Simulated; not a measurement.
# Ag3Y3Ga3, PBE: a self-consistent calculation at fixed positions

Program: an electronic-structure code (development build), plane waves with its own PAW datasets. The cell is a known structure type with other elements put in, then strained and with its atoms displaced. It was generated, and needn't be a real material.

## Input

Lengths are in Å, energies in eV and positions fractional. Keys for the starting density, mixing and convergence are left out.

```yaml
crystal:
  lattice:
    - [6.985525, -0.004238, 0.013861]
    - [-3.496433, 6.097949, 0.014543]
    - [0.008216, 0.014697, 4.15027]
  atoms:
    - { symbol: Ag, position: [0.246493, 0.041917, 0.992182] }
    - { symbol: Ag, position: [0.770583, 0.765681, 0.017896] }
    - { symbol: Ag, position: [0.985583, 0.227142, 0.008215] }
    - { symbol: "Y", position: [0.590342, 0.996599, 0.467422] }
    - { symbol: "Y", position: [0.436921, 0.426739, 0.48667] }
    - { symbol: "Y", position: [0.009163, 0.595904, 0.4659] }
    - { symbol: Ga, position: [0.347132, 0.670699, 0.030057] }
    - { symbol: Ga, position: [0.670792, 0.324323, 0.972396] }
    - { symbol: Ga, position: [0.008987, 0.012224, 0.490077] }
kpoints:
  mp_grid: { grid: [3, 3, 4], shift: [0.0, 0.5, 0.5] }
magnetization:
  spin_polarized: false
scf:
  occupations: { method: fermi_dirac }
  lower_state_search: "off"
hamiltonian:
  pseudopotentials: { kind: paw }
  xc: pbe
basis:
  ecutwfc: 420
```

## Result

- Free energy: -45670.5754 eV per cell, -5074.5084 eV per atom (its zero depends on the PAW datasets)
- Energy extrapolated to zero smearing: -45670.4995 eV per cell
- Valence electrons: 129
- k-points at the start of the run: 18
- Spin: not polarised

Electrons near each atom are the smooth valence density's integral over a sphere (radii in Å: Ag 1.40, Y 1.40, Ga 1.40). The spheres may overlap, only waves up to 11 Å⁻¹ are summed, and the values aren't ionic charges.

| Atom | Electrons |
|---|---|
| Ag 1 | 18.29 |
| Ag 2 | 18.26 |
| Ag 3 | 18.29 |
| Y 4 | 8.94 |
| Y 5 | 8.92 |
| Y 6 | 8.89 |
| Ga 7 | 12.21 |
| Ga 8 | 12.27 |
| Ga 9 | 12.32 |

Long-wave Fourier components of the smooth valence density, as its integral over the cell times exp(-iG·r), in electrons:

| h k l | d, Å | Re | Im |
|---|---|---|---|
| 0 1 0 | 6.096 | 14.9 | -4.15 |
| 1 -1 0 | 6.064 | 16.4 | 1.00 |
| 1 0 0 | 6.058 | 12.0 | 2.28 |
| 0 0 1 | 4.150 | 34.5 | -6.18 |
| 1 -2 0 | 3.514 | 16.2 | -11.6 |
| 1 1 0 | 3.511 | 9.75 | -14.5 |
| 2 -1 0 | 3.493 | 9.10 | 10.1 |
| 0 1 1 | 3.442 | 7.00 | -3.59 |
| 1 0 1 | 3.435 | 0.30 | 0.66 |
| 1 -1 -1 | 3.425 | -1.59 | 1.23 |
| 1 -1 1 | 3.425 | 7.14 | 0.22 |
| 0 1 -1 | 3.419 | -2.31 | -3.98 |
| 1 0 -1 | 3.413 | 0.99 | 2.69 |
| 0 2 0 | 3.048 | -4.81 | -9.78 |

This state isn't known to be the ground state.
